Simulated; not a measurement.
# K, PBE: a self-consistent calculation at fixed positions

Program: an electronic-structure code (development build), plane waves with its own PAW datasets. The system is an isolated atom, molecule or cluster in a periodic box.

## Input

Lengths are in Å, energies in eV and positions fractional. Keys for the starting density, mixing and convergence are left out.

```yaml
crystal:
  lattice:
    - [8.048305, 0.0, 0.0]
    - [0.0, 9.163752, 0.0]
    - [0.0, 0.0, 8.333315]
  atoms:
    - { symbol: K, position: [0.235965, 0.980548, 0.366984] }
kpoints:
  mp_grid: { grid: [1, 1, 1], shift: [0.0, 0.0, 0.0] }
magnetization:
  spin_polarized: false
scf:
  occupations: { method: fermi_dirac }
  lower_state_search: "off"
hamiltonian:
  pseudopotentials: { kind: paw }
  xc: pbe
basis:
  ecutwfc: 420
```

## Result

- Free energy: -1537.1760 eV per cell, -1537.1760 eV per atom (its zero depends on the PAW datasets)
- Energy extrapolated to zero smearing: -1537.1067 eV per cell
- Valence electrons: 9
- k-points at the start of the run: 1
- Spin: not polarised

Electrons near each atom are the smooth valence density's integral over a sphere (radii in Å: K 1.40). The spheres may overlap, only waves up to 11 Å⁻¹ are summed, and the values aren't ionic charges.

| Atom | Electrons |
|---|---|
| K 1 | 7.78 |

Long-wave Fourier components of the smooth valence density, as its integral over the cell times exp(-iG·r), in electrons:

| h k l | d, Å | Re | Im |
|---|---|---|---|
| 0 1 0 | 9.164 | 8.03 | 0.99 |
| 0 0 1 | 8.333 | -5.30 | -5.86 |
| 1 0 0 | 8.048 | 0.69 | -7.79 |
| 0 1 1 | 6.165 | -4.23 | -6.01 |
| 0 1 -1 | 6.165 | -5.55 | 4.81 |
| 1 1 0 | 6.047 | 1.52 | -7.13 |
| 1 -1 0 | 6.047 | -0.25 | -7.29 |
| 1 0 1 | 5.789 | -5.73 | 4.33 |
| 1 0 -1 | 5.789 | 4.88 | 5.27 |
| 1 1 1 | 4.894 | -5.86 | 3.39 |
| 1 1 -1 | 4.894 | 3.96 | 5.49 |
| 1 -1 1 | 4.894 | -4.87 | 4.71 |
| 1 -1 -1 | 4.894 | 5.18 | 4.37 |
| 0 2 0 | 4.582 | 6.43 | 1.61 |

This state isn't known to be the ground state.
